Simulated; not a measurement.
# Cu2ZnSnS4, a composed functional: a self-consistent calculation at fixed positions

Program: an electronic-structure code (development build), plane waves with its own PAW datasets. The cell is a slab in vacuum. It was generated, and needn't be a real material.

## Input

Lengths are in Å, energies in eV and positions fractional. Keys for the starting density, mixing and convergence are left out.

```yaml
crystal:
  lattice:
    - [6.706157, 0.0, 0.0]
    - [-2.126993, 6.256737, 0.0]
    - [0.0, 0.0, 16.47865]
  atoms:
    - { symbol: Cu, position: [0.39481, 0.372542, 0.183064], spin: 1.0 }
    - { symbol: Cu, position: [0.382808, 0.865443, 0.058373], spin: 1.0 }
    - { symbol: Zn, position: [0.893458, 0.427394, 0.061024] }
    - { symbol: Sn, position: [0.863346, 0.887717, 0.177038] }
    - { symbol: S, position: [0.008054, 0.748795, 0.045496] }
    - { symbol: S, position: [0.482508, 0.74898, 0.182417] }
    - { symbol: S, position: [0.511343, 0.215461, 0.062447] }
    - { symbol: S, position: [0.019301, 0.273129, 0.174092] }
kpoints:
  mp_grid: { grid: [3, 3, 1], shift: [0.5, 0.5, 0.0] }
magnetization:
  spin_polarized: true
scf:
  occupations: { method: gaussian, width: 0.033 }
hamiltonian:
  pseudopotentials: { kind: paw }
  xc: { exchange: r2scan, correlation: pbesol }
basis:
  ecutwfc: 500
```

## Result

- Free energy: -26284.1480 eV per cell, -3285.5185 eV per atom (its zero depends on the PAW datasets)
- Energy extrapolated to zero smearing: -26284.1480 eV per cell
- Valence electrons: 88
- k-points at the start of the run: 5
- Spin: collinear
- Total spin moment of the cell: about 0.0 μB

Electrons near each atom are the smooth valence density's integral over a sphere (radii in Å: Cu 1.40, Zn 1.40, Sn 1.40, S 1.32). The spheres may overlap, only waves up to 11 Å⁻¹ are summed, and the values aren't ionic charges. The spin moments are the program's own, from other spheres that don't overlap.

| Atom | Electrons | Spin moment, μB |
|---|---|---|
| Cu 1 | 18.24 | 0.10 |
| Cu 2 | 18.42 | 0.24 |
| Zn 3 | 11.42 | -0.01 |
| Sn 4 | 12.12 | -0.11 |
| S 5 | 5.49 | -0.07 |
| S 6 | 5.32 | -0.01 |
| S 7 | 5.30 | 0.18 |
| S 8 | 5.35 | -0.06 |

Long-wave Fourier components of the smooth valence density, as its integral over the cell times exp(-iG·r), in electrons:

| h k l | d, Å | Re | Im |
|---|---|---|---|
| 0 0 1 | 16.479 | 58.3 | -54.9 |
| 0 0 2 | 8.239 | 3.43 | -58.9 |
| 1 0 0 | 6.349 | -10.8 | -8.05 |
| 0 1 0 | 6.257 | -0.89 | 3.58 |
| 1 0 1 | 5.925 | -10.9 | 2.17 |
| 1 0 -1 | 5.925 | -1.69 | -13.6 |
| 0 1 1 | 5.849 | -0.49 | 8.93 |
| 0 1 -1 | 5.849 | 3.64 | 3.20 |
| 0 0 3 | 5.493 | -20.0 | -23.5 |
| 1 -1 0 | 5.412 | -1.25 | -0.97 |
| 1 -1 1 | 5.141 | -10.5 | -19.4 |
| 1 -1 -1 | 5.141 | -19.5 | 9.02 |
| 1 0 2 | 5.029 | -3.25 | 6.34 |
| 1 0 -2 | 5.029 | 7.04 | -8.99 |

This state isn't known to be the ground state.
